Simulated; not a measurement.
# PdRb2Cl6, a composed functional: a self-consistent calculation at fixed positions

Program: an electronic-structure code (development build), plane waves with its own PAW datasets. The cell is strained, with displaced atoms. It was generated, and needn't be a real material.

## Input

Lengths are in Å, energies in eV and positions fractional. Keys for the starting density, mixing and convergence are left out.

```yaml
crystal:
  lattice:
    - [0.002888, 5.221718, 4.90292]
    - [5.003974, -0.050423, 4.956231]
    - [4.83674, 5.107796, 0.11681]
  atoms:
    - { symbol: Pd, position: [0.991915, 0.007685, 0.999919] }
    - { symbol: Rb, position: [0.230989, 0.271084, 0.255159] }
    - { symbol: Rb, position: [0.744633, 0.756135, 0.745977] }
    - { symbol: Cl, position: [0.760032, 0.246389, 0.23637] }
    - { symbol: Cl, position: [0.222146, 0.754771, 0.256386] }
    - { symbol: Cl, position: [0.239201, 0.75495, 0.789941] }
    - { symbol: Cl, position: [0.786153, 0.248408, 0.747131] }
    - { symbol: Cl, position: [0.232015, 0.23621, 0.759613] }
    - { symbol: Cl, position: [0.753526, 0.749337, 0.268392] }
kpoints:
  mp_grid: { grid: [2, 2, 2], shift: [0, 0, 0] }
magnetization:
  spin_polarized: false
scf:
  occupations: { method: gaussian, width: 0.0123 }
hamiltonian:
  pseudopotentials: { kind: paw }
  xc:
    exchange: pbe
    correlation: pbe
    exx: { coeff: 0.465, omega: 0.196 }
basis:
  ecutwfc: 420
```

## Result

The hybrid ran on the mesh above. Its free energy and density were then corrected to a 3×3×3 mesh, by adding the change that a PBE run showed between the two meshes.

- Free energy: -20016.4011 eV per cell, -2224.0446 eV per atom (its zero depends on the PAW datasets)
- Valence electrons: 78
- k-points at the start of the run: 8
- Spin: not polarised

Electrons near each atom are the smooth valence density's integral over a sphere (radii in Å: Pd 1.40, Rb 1.40, Cl 1.28). The spheres may overlap, only waves up to 11 Å⁻¹ are summed, and the values aren't ionic charges.

| Atom | Electrons |
|---|---|
| Pd 1 | 17.32 |
| Rb 2 | 7.45 |
| Rb 3 | 7.45 |
| Cl 4 | 6.22 |
| Cl 5 | 6.16 |
| Cl 6 | 6.24 |
| Cl 7 | 6.19 |
| Cl 8 | 6.23 |
| Cl 9 | 6.19 |

Long-wave Fourier components of the smooth valence density, as the integral over the cell of the density times exp(-iG·r), in electrons:

| h k l | d, Å | Re | Im |
|---|---|---|---|
| 0 1 0 | 5.864 | 16.0 | -0.62 |
| 1 1 1 | 5.790 | 21.0 | -0.18 |
| 1 0 0 | 5.773 | 20.1 | 0.82 |
| 0 0 1 | 5.605 | 16.4 | -0.20 |
| 1 0 1 | 5.188 | 13.1 | -1.14 |
| 0 1 1 | 4.915 | 13.1 | 0.67 |
| 1 1 0 | 4.869 | 12.7 | -1.25 |
| 1 -1 0 | 3.628 | 14.3 | 3.03 |
| 2 1 1 | 3.574 | 14.9 | 0.83 |
| 0 1 -1 | 3.526 | 13.9 | -1.97 |
| 1 2 1 | 3.521 | 14.1 | -1.69 |
| 1 1 2 | 3.511 | 14.4 | 1.04 |
| 1 0 -1 | 3.400 | 13.8 | -0.51 |
| 2 0 1 | 3.123 | 9.42 | 1.33 |

This state isn't known to be the ground state.
